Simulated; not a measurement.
# Ni5Er, PBE: a self-consistent calculation at fixed positions

Program: an electronic-structure code (development build), plane waves with its own PAW datasets. The cell is strained, with displaced atoms. It was generated, and needn't be a real material.

## Input

Lengths are in Å, energies in eV and positions fractional. Keys for the starting density, mixing and convergence are left out.

```yaml
crystal:
  lattice:
    - [4.858316, 0.049304, -0.029262]
    - [-2.386459, 4.366516, -0.133177]
    - [-0.023897, -0.13938, 3.945224]
  atoms:
    - { symbol: Ni, position: [0.327762, 0.66997, 0.054394] }
    - { symbol: Ni, position: [0.677561, 0.356567, 0.995859] }
    - { symbol: Er, position: [0.976924, 0.974072, 0.023509] }
    - { symbol: Ni, position: [0.484882, 0.027706, 0.514213] }
    - { symbol: Ni, position: [0.515251, 0.544997, 0.48324] }
    - { symbol: Ni, position: [0.99175, 0.479002, 0.513735] }
kpoints:
  mp_grid: { grid: [4, 4, 5], shift: [0.0, 0.0, 0.0] }
magnetization:
  spin_polarized: true
scf:
  occupations: { method: tetrahedron }
hamiltonian:
  pseudopotentials: { kind: paw }
  xc: pbe
basis:
  ecutwfc: 420
```

## Result

- Free energy: -41286.8455 eV per cell, -6881.1409 eV per atom (its zero depends on the PAW datasets)
- Valence electrons: 112
- k-points at the start of the run: 42
- Spin: collinear
- Total spin moment of the cell: about 4.2 μB

Electrons near each atom are the smooth valence density's integral over a sphere (radii in Å: Ni 1.38, Er 1.40). The spheres may overlap, only waves up to 11 Å⁻¹ are summed, and the values aren't ionic charges. The spin moments are the program's own, from other spheres that don't overlap.

| Atom | Electrons | Spin moment, μB |
|---|---|---|
| Ni 1 | 17.90 | 0.33 |
| Ni 2 | 17.84 | 0.33 |
| Er 3 | 19.94 | 2.65 |
| Ni 4 | 17.78 | 0.36 |
| Ni 5 | 17.95 | 0.38 |
| Ni 6 | 17.83 | 0.36 |

Long-wave Fourier components of the smooth valence density, as its integral over the cell times exp(-iG·r), in electrons:

| h k l | d, Å | Re | Im |
|---|---|---|---|
| 0 1 0 | 4.383 | -15.0 | 3.91 |
| 1 0 0 | 4.284 | -12.3 | 3.59 |
| 1 -1 0 | 4.214 | -13.0 | -1.33 |
| 0 0 1 | 3.938 | 0.81 | -6.12 |
| 0 1 -1 | 3.035 | 7.22 | 1.98 |
| 1 0 -1 | 2.964 | 19.3 | 0.97 |
| 1 -1 1 | 2.912 | 18.9 | -5.24 |
| 1 -1 -1 | 2.844 | 9.68 | 1.65 |
| 1 0 1 | 2.838 | 11.2 | 3.44 |
| 0 1 1 | 2.834 | 17.3 | 4.41 |
| 1 1 0 | 2.525 | 23.5 | -4.46 |
| 1 -2 0 | 2.483 | 26.4 | -12.0 |
| 2 -1 0 | 2.429 | 23.4 | 6.26 |
| 1 1 -1 | 2.192 | 43.6 | 14.5 |

This state isn't known to be the ground state. An open f shell has many self-consistent states, and a run often ends in a higher one.
